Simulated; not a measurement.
# Dy8Cd4, PBE: a self-consistent calculation at fixed positions

Program: an electronic-structure code (development build), plane waves with its own PAW datasets. The cell is a known structure type with other elements put in, at an estimated volume. It was generated, and needn't be a real material.

## Input

Lengths are in Å, energies in eV and positions fractional. Keys for the starting density, mixing and convergence are left out.

```yaml
crystal:
  lattice:
    - [5.34082216, 9.25056572, 0.0]
    - [-2.67041108, 4.62528286, 0.0]
    - [0.0, 0.0, 6.67427741]
  atoms:
    - { symbol: Dy, position: [0.16665, 0.3334, 0.75] }
    - { symbol: Dy, position: [0.66665, 0.3334, 0.75] }
    - { symbol: Dy, position: [0.3333, 0.6667, 0.25] }
    - { symbol: Dy, position: [0.8333, 0.6667, 0.25] }
    - { symbol: Cd, position: [0.16665, 0.3334, 0.25] }
    - { symbol: Cd, position: [0.66665, 0.3334, 0.25] }
    - { symbol: Cd, position: [0.3333, 0.6667, 0.75] }
    - { symbol: Cd, position: [0.8333, 0.6667, 0.75] }
    - { symbol: Dy, position: [0.0, 0.0, 0.0] }
    - { symbol: Dy, position: [0.5, 0.0, 0.0] }
    - { symbol: Dy, position: [0.0, 0.0, 0.5] }
    - { symbol: Dy, position: [0.5, 0.0, 0.5] }
kpoints:
  mp_grid: { grid: [2, 4, 3], shift: [0.0, 0.0, 0.5] }
magnetization:
  spin_polarized: true
scf:
  occupations: { method: gaussian, width: 0.0109 }
hamiltonian:
  pseudopotentials: { kind: paw }
  xc: pbe
basis:
  ecutwfc: 420
```

## Result

- Free energy: -117862.7539 eV per cell, -9821.8962 eV per atom (its zero depends on the PAW datasets)
- Energy extrapolated to zero smearing: -117862.7511 eV per cell
- Valence electrons: 240
- k-points at the start of the run: 14 (the crystal's symmetry wasn't imposed)
- Spin: collinear

Electrons near each atom are the smooth valence density's integral over a sphere (radii in Å: Dy 1.40, Cd 1.40). The spheres may overlap, only waves up to 11 Å⁻¹ are summed, and the values aren't ionic charges. The spin moments are the program's own, from other spheres that don't overlap.

| Atom | Electrons | Spin moment, μB |
|---|---|---|
| Dy 1 | 17.83 | -4.62 |
| Dy 2 | 17.83 | 4.62 |
| Dy 3 | 17.83 | 4.63 |
| Dy 4 | 17.83 | -4.63 |
| Cd 5 | 18.85 | 0.01 |
| Cd 6 | 18.85 | -0.01 |
| Cd 7 | 18.85 | -0.01 |
| Cd 8 | 18.85 | 0.01 |
| Dy 9 | 17.82 | -4.62 |
| Dy 10 | 17.82 | 4.62 |
| Dy 11 | 17.82 | -4.62 |
| Dy 12 | 17.82 | 4.62 |

Long-wave Fourier components of the smooth valence density, as its integral over the cell times exp(-iG·r), in electrons:

| h k l | d, Å | Re | Im |
|---|---|---|---|
| 0 1 0 | 4.625 | -1.57 | 0.02 |
| 2 0 0 | 4.625 | -1.58 | -0.02 |
| 2 1 0 | 4.625 | -1.53 | 0.00 |
| 0 1 1 | 3.802 | -3.17 | 0.00 |
| 0 1 -1 | 3.802 | 3.17 | 0.00 |
| 2 0 1 | 3.802 | -3.17 | 0.00 |
| 2 0 -1 | 3.802 | 3.17 | 0.00 |
| 2 1 1 | 3.802 | 3.17 | 0.00 |
| 2 1 -1 | 3.802 | -3.17 | 0.00 |
| 0 0 2 | 3.337 | -57.8 | 0.00 |
| 0 1 2 | 2.706 | 94.6 | -0.02 |
| 0 1 -2 | 2.706 | 94.5 | -0.02 |
| 2 0 2 | 2.706 | 94.5 | 0.02 |
| 2 0 -2 | 2.706 | 94.5 | 0.02 |

This state isn't known to be the ground state. An open f shell has many self-consistent states, and a run often ends in a higher one.
